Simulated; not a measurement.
# Hg10Ru6, r2SCAN: a self-consistent calculation at fixed positions

Program: an electronic-structure code (development build), plane waves with its own PAW datasets. The cell is a known structure type with other elements put in, then strained and with its atoms displaced. It was generated, and needn't be a real material.

## Input

Lengths are in Å, energies in eV and positions fractional. Keys for the starting density, mixing and convergence are left out.

```yaml
crystal:
  lattice:
    - [0.021019, -0.06749, 6.013345]
    - [5.442334, -5.711103, 3.089819]
    - [5.411574, 5.701362, -3.050328]
  atoms:
    - { symbol: Hg, position: [0.776546, 0.492517, 0.506984] }
    - { symbol: Hg, position: [0.239671, 0.502614, 0.50005] }
    - { symbol: Ru, position: [0.660251, 0.499554, 0.81713] }
    - { symbol: Ru, position: [0.156297, 0.179209, 0.50394] }
    - { symbol: Ru, position: [0.343584, 0.500342, 0.179679] }
    - { symbol: Ru, position: [0.839031, 0.817675, 0.504353] }
    - { symbol: Ru, position: [0.247351, 0.998687, 0.999901] }
    - { symbol: Ru, position: [0.743462, 0.999367, 0.00125] }
    - { symbol: Hg, position: [0.210133, 0.86025, 0.301917] }
    - { symbol: Hg, position: [0.084824, 0.695683, 0.869898] }
    - { symbol: Hg, position: [0.781788, 0.132475, 0.69123] }
    - { symbol: Hg, position: [0.921132, 0.300337, 0.130088] }
    - { symbol: Hg, position: [0.282745, 0.305079, 0.860432] }
    - { symbol: Hg, position: [0.420229, 0.861779, 0.703921] }
    - { symbol: Hg, position: [0.718679, 0.692827, 0.137653] }
    - { symbol: Hg, position: [0.585754, 0.145247, 0.302243] }
kpoints:
  mp_grid: { grid: [4, 3, 3], shift: [0.0, 0.5, 0.5] }
magnetization:
  spin_polarized: false
scf:
  occupations: { method: fermi_dirac }
  lower_state_search: "off"
hamiltonian:
  pseudopotentials: { kind: paw }
  xc: r2scan
basis:
  ecutwfc: 500
```

## Result

- Free energy: -173606.8977 eV per cell, -10850.4311 eV per atom (its zero depends on the PAW datasets)
- Energy extrapolated to zero smearing: -173606.5184 eV per cell
- Valence electrons: 296
- k-points at the start of the run: 19
- Spin: not polarised

Electrons near each atom are the smooth valence density's integral over a sphere (radii in Å: Hg 1.40, Ru 1.40). The spheres may overlap, only waves up to 11 Å⁻¹ are summed, and the values aren't ionic charges.

| Atom | Electrons |
|---|---|
| Hg 1 | 18.59 |
| Hg 2 | 18.58 |
| Ru 3 | 14.71 |
| Ru 4 | 14.72 |
| Ru 5 | 14.71 |
| Ru 6 | 14.71 |
| Ru 7 | 14.71 |
| Ru 8 | 14.71 |
| Hg 9 | 18.51 |
| Hg 10 | 18.51 |
| Hg 11 | 18.52 |
| Hg 12 | 18.51 |
| Hg 13 | 18.52 |
| Hg 14 | 18.51 |
| Hg 15 | 18.51 |
| Hg 16 | 18.50 |

Long-wave Fourier components of the smooth valence density, as its integral over the cell times exp(-iG·r), in electrons:

| h k l | d, Å | Re | Im |
|---|---|---|---|
| 0 1 0 | 7.848 | -1.71 | -0.46 |
| 0 0 1 | 7.835 | 0.69 | 1.70 |
| 0 1 -1 | 5.671 | 9.27 | 1.34 |
| 0 1 1 | 5.427 | 9.06 | 1.78 |
| 1 1 -1 | 5.362 | 0.00 | 1.62 |
| 1 1 0 | 5.275 | -0.85 | 1.13 |
| 1 0 0 | 5.263 | 4.42 | 0.40 |
| 1 0 -1 | 5.243 | -4.19 | -0.57 |
| 0 2 0 | 3.924 | 4.73 | 0.11 |
| 0 0 2 | 3.918 | 7.15 | -3.15 |
| 1 2 -1 | 3.902 | -6.38 | 1.28 |
| 1 1 -2 | 3.886 | 3.06 | -0.83 |
| 1 2 0 | 3.828 | 6.90 | 0.06 |
| 1 0 1 | 3.824 | -0.78 | -2.22 |

This state isn't known to be the ground state.
